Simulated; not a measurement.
# KOsCl6, r2SCAN: a self-consistent calculation at fixed positions

Program: an electronic-structure code (development build), plane waves with its own PAW datasets. The cell is a crystal's, with a point defect. It was generated, and needn't be a real material.

## Input

Lengths are in Å, energies in eV and positions fractional. Keys for the starting density, mixing and convergence are left out.

```yaml
crystal:
  lattice:
    - [0.000296, 5.003845, 5.011582]
    - [5.013077, -0.006131, 5.018009]
    - [5.007985, 5.00518, -0.001039]
  atoms:
    - { symbol: K, position: [0.23156, 0.273473, 0.263013] }
    - { symbol: Os, position: [0.994042, 0.003561, 0.004183] }
    - { symbol: Cl, position: [0.756628, 0.234556, 0.254925] }
    - { symbol: Cl, position: [0.232202, 0.767945, 0.238113] }
    - { symbol: Cl, position: [0.240405, 0.744576, 0.751574] }
    - { symbol: Cl, position: [0.720664, 0.264245, 0.763238] }
    - { symbol: Cl, position: [0.240725, 0.245147, 0.773958] }
    - { symbol: Cl, position: [0.756678, 0.767511, 0.22301] }
kpoints:
  mp_grid: { grid: [3, 3, 3], shift: [0.0, 0.5, 0.0] }
magnetization:
  spin_polarized: false
scf:
  occupations: { method: fermi_dirac }
  lower_state_search: "off"
hamiltonian:
  pseudopotentials: { kind: paw }
  xc: r2scan
basis:
  ecutwfc: 500
```

## Result

- Free energy: -19447.9507 eV per cell, -2430.9938 eV per atom (its zero depends on the PAW datasets)
- Energy extrapolated to zero smearing: -19447.7866 eV per cell
- Valence electrons: 67
- k-points at the start of the run: 14
- Spin: not polarised

Electrons near each atom are the smooth valence density's integral over a sphere (radii in Å: K 1.40, Os 1.40, Cl 1.28). The spheres may overlap, only waves up to 11 Å⁻¹ are summed, and the values aren't ionic charges.

| Atom | Electrons |
|---|---|
| K 1 | 7.77 |
| Os 2 | 14.38 |
| Cl 3 | 6.14 |
| Cl 4 | 6.16 |
| Cl 5 | 6.10 |
| Cl 6 | 6.10 |
| Cl 7 | 6.13 |
| Cl 8 | 6.16 |

Long-wave Fourier components of the smooth valence density, as its integral over the cell times exp(-iG·r), in electrons:

| h k l | d, Å | Re | Im |
|---|---|---|---|
| 0 1 0 | 5.793 | 13.5 | -7.46 |
| 0 0 1 | 5.785 | 15.4 | -7.42 |
| 1 1 1 | 5.784 | 13.7 | 7.06 |
| 1 0 0 | 5.783 | 14.9 | -6.69 |
| 1 1 0 | 5.015 | 16.5 | 2.08 |
| 0 1 1 | 5.010 | 16.5 | -1.02 |
| 1 0 1 | 5.008 | 16.5 | -1.62 |
| 1 2 1 | 3.546 | 7.25 | -2.81 |
| 0 1 -1 | 3.546 | 7.68 | 1.62 |
| 1 -1 0 | 3.544 | 7.45 | 0.88 |
| 1 0 -1 | 3.543 | 7.33 | 2.82 |
| 2 1 1 | 3.541 | 7.50 | -0.69 |
| 1 1 2 | 3.540 | 7.17 | -2.25 |
| 1 2 0 | 3.026 | 9.01 | 5.04 |

This state isn't known to be the ground state.
